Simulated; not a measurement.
# Ge2Mn6C2, PBE0: a self-consistent calculation at fixed positions

Program: an electronic-structure code (development build), plane waves with its own PAW datasets. The cell matches entry 1534293 of the Crystallography Open Database, at 1.032 times its volume per atom.

## Input

Lengths are in Å, energies in eV and positions fractional. Keys for the starting density, mixing and convergence are left out.

```yaml
crystal:
  lattice:
    - [0.0, 5.436386, 0.0]
    - [5.436386, 0.0, 0.0]
    - [2.718193, 2.718193, -4.076279]
  atoms:
    - { symbol: Ge, position: [0.75, 0.25, 0.5] }
    - { symbol: Ge, position: [0.25, 0.75, 0.5] }
    - { symbol: Mn, position: [0.7, 0.2, 0.0] }
    - { symbol: Mn, position: [0.2, 0.3, 0.0] }
    - { symbol: Mn, position: [0.3, 0.8, 0.0] }
    - { symbol: Mn, position: [0.8, 0.7, 0.0] }
    - { symbol: C, position: [0.0, 0.0, 0.0] }
    - { symbol: C, position: [0.5, 0.5, 0.0] }
    - { symbol: Mn, position: [0.25, 0.25, 0.5] }
    - { symbol: Mn, position: [0.75, 0.75, 0.5] }
kpoints:
  mp_grid: { grid: [2, 2, 3], shift: [0, 0, 0] }
magnetization:
  spin_polarized: false
scf:
  occupations: { method: fermi_dirac }
hamiltonian:
  pseudopotentials: { kind: paw }
  xc: pbe0
basis:
  ecutwfc: 420
```

## Result

The hybrid ran on the mesh above. Its free energy and density were then corrected to a 4×4×5 mesh, by adding the change that a PBE run showed between the two meshes.

- Free energy: -32470.1284 eV per cell, -3247.0128 eV per atom (its zero depends on the PAW datasets)
- Valence electrons: 126
- k-points at the start of the run: 6
- Spin: not polarised

Electrons near each atom are the smooth valence density's integral over a sphere (radii in Å: Ge 1.40, Mn 1.40, C 1.06). The spheres may overlap, only waves up to 11 Å⁻¹ are summed, and the values aren't ionic charges.

| Atom | Electrons |
|---|---|
| Ge 1 | 13.03 |
| Ge 2 | 13.03 |
| Mn 3 | 15.05 |
| Mn 4 | 15.05 |
| Mn 5 | 15.05 |
| Mn 6 | 15.05 |
| C 7 | 4.12 |
| C 8 | 4.12 |
| Mn 9 | 14.78 |
| Mn 10 | 14.78 |

Long-wave Fourier components of the smooth valence density, as its integral over the cell times exp(-iG·r), in electrons:

| h k l | d, Å | Re | Im |
|---|---|---|---|
| 0 0 1 | 4.076 | 7.83 | 0.00 |
| 1 1 1 | 3.844 | 3.05 | 0.00 |
| 1 -1 0 | 3.844 | 3.06 | 0.00 |
| 1 1 0 | 2.797 | -0.88 | 0.00 |
| 1 1 2 | 2.797 | -0.94 | 0.00 |
| 1 -1 1 | 2.797 | -0.91 | 0.00 |
| 1 -1 -1 | 2.797 | -0.91 | 0.00 |
| 0 2 1 | 2.718 | 10.1 | 0.00 |
| 2 0 1 | 2.718 | 10.1 | 0.00 |
| 1 2 1 | 2.330 | 19.3 | 0.00 |
| 1 2 2 | 2.330 | 19.3 | 0.00 |
| 1 -2 0 | 2.330 | -19.3 | 0.00 |
| 1 -2 -1 | 2.330 | -19.3 | 0.00 |
| 2 1 1 | 2.330 | -19.3 | 0.00 |

This state isn't known to be the ground state.
